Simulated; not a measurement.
# Pb2Ca4B8, a composed functional: a self-consistent calculation at fixed positions

Program: an electronic-structure code (development build), plane waves with its own PAW datasets. The cell is a known structure type with other elements put in, then strained and with its atoms displaced. It was generated, and needn't be a real material.

## Input

Lengths are in Å, energies in eV and positions fractional. Keys for the starting density, mixing and convergence are left out.

```yaml
crystal:
  lattice:
    - [5.939311, -0.05536, 0.050153]
    - [-0.092703, 9.757608, 0.005203]
    - [0.029024, 0.001798, 3.372645]
  atoms:
    - { symbol: Pb, position: [0.999129, 0.998292, 0.002878] }
    - { symbol: Pb, position: [0.50277, 0.498897, 3.0e-05] }
    - { symbol: Ca, position: [0.084406, 0.31557, 0.517728] }
    - { symbol: Ca, position: [0.927296, 0.684242, 0.496484] }
    - { symbol: Ca, position: [0.566698, 0.183712, 0.496273] }
    - { symbol: Ca, position: [0.425596, 0.815423, 0.492453] }
    - { symbol: B, position: [0.244462, 0.045663, 0.509006] }
    - { symbol: B, position: [0.767836, 0.952024, 0.491825] }
    - { symbol: B, position: [0.741941, 0.450229, 0.498247] }
    - { symbol: B, position: [0.26164, 0.549182, 0.492535] }
    - { symbol: B, position: [0.364117, 0.306768, 0.985212] }
    - { symbol: B, position: [0.638469, 0.692952, 0.013563] }
    - { symbol: B, position: [0.860243, 0.198145, 0.009998] }
    - { symbol: B, position: [0.147781, 0.80189, 0.9987] }
kpoints:
  mp_grid: { grid: [3, 2, 5], shift: [0.5, 0.0, 0.5] }
magnetization:
  spin_polarized: false
scf:
  occupations: { method: fermi_dirac }
  lower_state_search: "off"
hamiltonian:
  pseudopotentials: { kind: paw }
  xc: { exchange: pbe, correlation: pbe }
basis:
  ecutwfc: 420
```

## Result

- Free energy: -32298.0644 eV per cell, -2307.0046 eV per atom (its zero depends on the PAW datasets)
- Energy extrapolated to zero smearing: -32297.8910 eV per cell
- Valence electrons: 92
- k-points at the start of the run: 16
- Spin: not polarised

Electrons near each atom are the smooth valence density's integral over a sphere (radii in Å: Pb 1.40, Ca 1.40, B 1.15). The spheres may overlap, only waves up to 11 Å⁻¹ are summed, and the values aren't ionic charges.

| Atom | Electrons |
|---|---|
| Pb 1 | 12.79 |
| Pb 2 | 12.87 |
| Ca 3 | 9.00 |
| Ca 4 | 8.99 |
| Ca 5 | 9.00 |
| Ca 6 | 9.01 |
| B 7 | 2.63 |
| B 8 | 2.67 |
| B 9 | 2.60 |
| B 10 | 2.61 |
| B 11 | 2.84 |
| B 12 | 2.79 |
| B 13 | 2.69 |
| B 14 | 2.74 |

Long-wave Fourier components of the smooth valence density, as its integral over the cell times exp(-iG·r), in electrons:

| h k l | d, Å | Re | Im |
|---|---|---|---|
| 0 1 0 | 9.756 | -0.11 | 0.09 |
| 1 0 0 | 5.938 | -0.49 | -0.71 |
| 1 -1 0 | 5.115 | 13.4 | -0.66 |
| 1 1 0 | 5.030 | 12.4 | 0.44 |
| 0 2 0 | 4.878 | 0.46 | 0.38 |
| 1 -2 0 | 3.805 | -8.14 | 0.66 |
| 1 2 0 | 3.735 | 8.53 | 0.81 |
| 0 0 1 | 3.372 | -8.23 | -0.20 |
| 0 3 0 | 3.252 | 0.30 | 0.07 |
| 0 1 1 | 3.188 | 0.95 | -0.48 |
| 0 1 -1 | 3.186 | -1.23 | 0.44 |
| 2 0 0 | 2.969 | 21.5 | 0.03 |
| 1 0 1 | 2.954 | 0.82 | 1.29 |
| 1 0 -1 | 2.911 | -0.50 | 0.13 |

This state isn't known to be the ground state.
